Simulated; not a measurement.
# Se2Nd2, r2SCAN: a self-consistent calculation at fixed positions

Program: an electronic-structure code (development build), plane waves with its own PAW datasets. The cell matches entry 1537356 of the Crystallography Open Database, at 1.040 times its volume per atom.

## Input

Lengths are in Å, energies in eV and positions fractional. Keys for the starting density, mixing and convergence are left out.

```yaml
crystal:
  lattice:
    - [0.0, 2.97832734, 2.97832734]
    - [5.95665468, 0.0, 5.95665468]
    - [2.97832734, 2.97832734, 0.0]
  atoms:
    - { symbol: Se, position: [0.5, 0.25, 0.5] }
    - { symbol: Se, position: [0.5, 0.75, 0.5] }
    - { symbol: Nd, position: [0.0, 0.0, 0.0], spin: 3.0 }
    - { symbol: Nd, position: [0.0, 0.5, 0.0], spin: 3.0 }
kpoints:
  mp_grid: { grid: [5, 3, 5], shift: [0.0, 0.5, 0.0] }
magnetization:
  spin_polarized: true
scf:
  occupations: { method: fermi_dirac }
hamiltonian:
  pseudopotentials: { kind: paw }
  xc: r2scan
basis:
  ecutwfc: 500
```

## Result

- Free energy: -25656.1293 eV per cell, -6414.0323 eV per atom (its zero depends on the PAW datasets)
- Energy extrapolated to zero smearing: -25656.0579 eV per cell
- Valence electrons: 60
- k-points at the start of the run: 38 (the crystal's symmetry wasn't imposed)
- Spin: collinear
- Total spin moment of the cell: about 7.4 μB

Electrons near each atom are the smooth valence density's integral over a sphere (radii in Å: Se 1.40, Nd 1.40). The spheres may overlap, only waves up to 11 Å⁻¹ are summed, and the values aren't ionic charges. The spin moments are the program's own, from other spheres that don't overlap.

| Atom | Electrons | Spin moment, μB |
|---|---|---|
| Se 1 | 15.30 | -0.04 |
| Se 2 | 15.30 | -0.04 |
| Nd 3 | 11.61 | 3.51 |
| Nd 4 | 11.61 | 3.51 |

Long-wave Fourier components of the smooth valence density, as its integral over the cell times exp(-iG·r), in electrons:

| h k l | d, Å | Re | Im |
|---|---|---|---|
| 0 0 1 | 3.439 | -8.34 | 0.00 |
| 0 2 0 | 3.439 | -8.33 | 0.00 |
| 1 0 0 | 3.439 | -8.34 | 0.00 |
| 1 2 1 | 3.439 | -8.33 | 0.00 |
| 0 2 1 | 2.978 | 35.0 | 0.00 |
| 1 0 1 | 2.978 | 35.0 | 0.00 |
| 1 2 0 | 2.978 | 35.0 | 0.00 |
| 0 2 -1 | 2.106 | 23.7 | 0.00 |
| 1 0 -1 | 2.106 | 23.7 | 0.00 |
| 1 2 2 | 2.106 | 23.7 | 0.00 |
| 1 4 1 | 2.106 | 23.7 | 0.00 |
| 1 -2 0 | 2.106 | 23.7 | 0.00 |
| 2 2 1 | 2.106 | 23.7 | 0.00 |
| 0 2 2 | 1.796 | -8.89 | 0.00 |

This state isn't known to be the ground state. An open f shell has many self-consistent states, and a run often ends in a higher one.
